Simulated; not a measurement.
# Pb4Mg4Ba2, PBE: a self-consistent calculation at fixed positions

Program: an electronic-structure code (development build), plane waves with its own PAW datasets. The cell is strained, with displaced atoms. It was generated, and needn't be a real material.

## Input

Lengths are in Å, energies in eV and positions fractional. Keys for the starting density, mixing and convergence are left out.

```yaml
crystal:
  lattice:
    - [4.967032, -0.010626, -0.024958]
    - [-0.010626, 5.021431, 0.092973]
    - [-0.060449, 0.22518, 12.038501]
  atoms:
    - { symbol: Pb, position: [0.015043, 0.478722, 0.865918] }
    - { symbol: Pb, position: [0.504177, 0.024695, 0.136745] }
    - { symbol: Mg, position: [0.994784, 0.950438, 0.998023] }
    - { symbol: Mg, position: [0.424267, 0.503024, 0.990592] }
    - { symbol: Mg, position: [0.067672, 0.456767, 0.637917] }
    - { symbol: Mg, position: [0.476534, 0.009316, 0.361418] }
    - { symbol: Ba, position: [0.965355, 0.539962, 0.242647] }
    - { symbol: Ba, position: [0.538516, 0.98799, 0.745615] }
    - { symbol: Pb, position: [0.995871, 0.915102, 0.527351] }
    - { symbol: Pb, position: [0.475611, 0.519642, 0.481951] }
kpoints:
  mp_grid: { grid: [4, 4, 2], shift: [0.0, 0.0, 0.5] }
magnetization:
  spin_polarized: false
scf:
  occupations: { method: gaussian, width: 0.0204 }
  lower_state_search: "off"
hamiltonian:
  pseudopotentials: { kind: paw }
  xc: pbe
basis:
  ecutwfc: 420
```

## Result

- Free energy: -67222.3802 eV per cell, -6722.2380 eV per atom (its zero depends on the PAW datasets)
- Energy extrapolated to zero smearing: -67222.3802 eV per cell
- Valence electrons: 116
- k-points at the start of the run: 16
- Spin: not polarised

Electrons near each atom are the smooth valence density's integral over a sphere (radii in Å: Pb 1.40, Mg 1.40, Ba 1.40). The spheres may overlap, only waves up to 11 Å⁻¹ are summed, and the values aren't ionic charges.

| Atom | Electrons |
|---|---|
| Pb 1 | 12.27 |
| Pb 2 | 12.21 |
| Mg 3 | 8.88 |
| Mg 4 | 8.98 |
| Mg 5 | 9.06 |
| Mg 6 | 8.96 |
| Ba 7 | 7.36 |
| Ba 8 | 7.36 |
| Pb 9 | 12.15 |
| Pb 10 | 12.14 |

Long-wave Fourier components of the smooth valence density, as its integral over the cell times exp(-iG·r), in electrons:

| h k l | d, Å | Re | Im |
|---|---|---|---|
| 0 0 1 | 12.032 | -1.78 | 1.30 |
| 0 0 2 | 6.016 | 19.6 | -1.10 |
| 0 1 0 | 5.019 | -1.41 | 5.84 |
| 1 0 0 | 4.967 | 0.42 | -7.60 |
| 0 1 1 | 4.694 | 1.70 | -18.2 |
| 1 0 -1 | 4.607 | -0.67 | -18.6 |
| 1 0 1 | 4.575 | 4.30 | 19.3 |
| 0 1 -1 | 4.572 | -1.06 | 10.1 |
| 0 0 3 | 4.011 | -4.43 | 3.68 |
| 0 1 2 | 3.926 | -2.79 | -1.63 |
| 1 0 -2 | 3.849 | 1.14 | -3.95 |
| 1 0 2 | 3.812 | 1.25 | -7.99 |
| 0 1 -2 | 3.785 | -1.90 | 15.7 |
| 1 -1 0 | 3.537 | -8.48 | 3.22 |

This state isn't known to be the ground state.
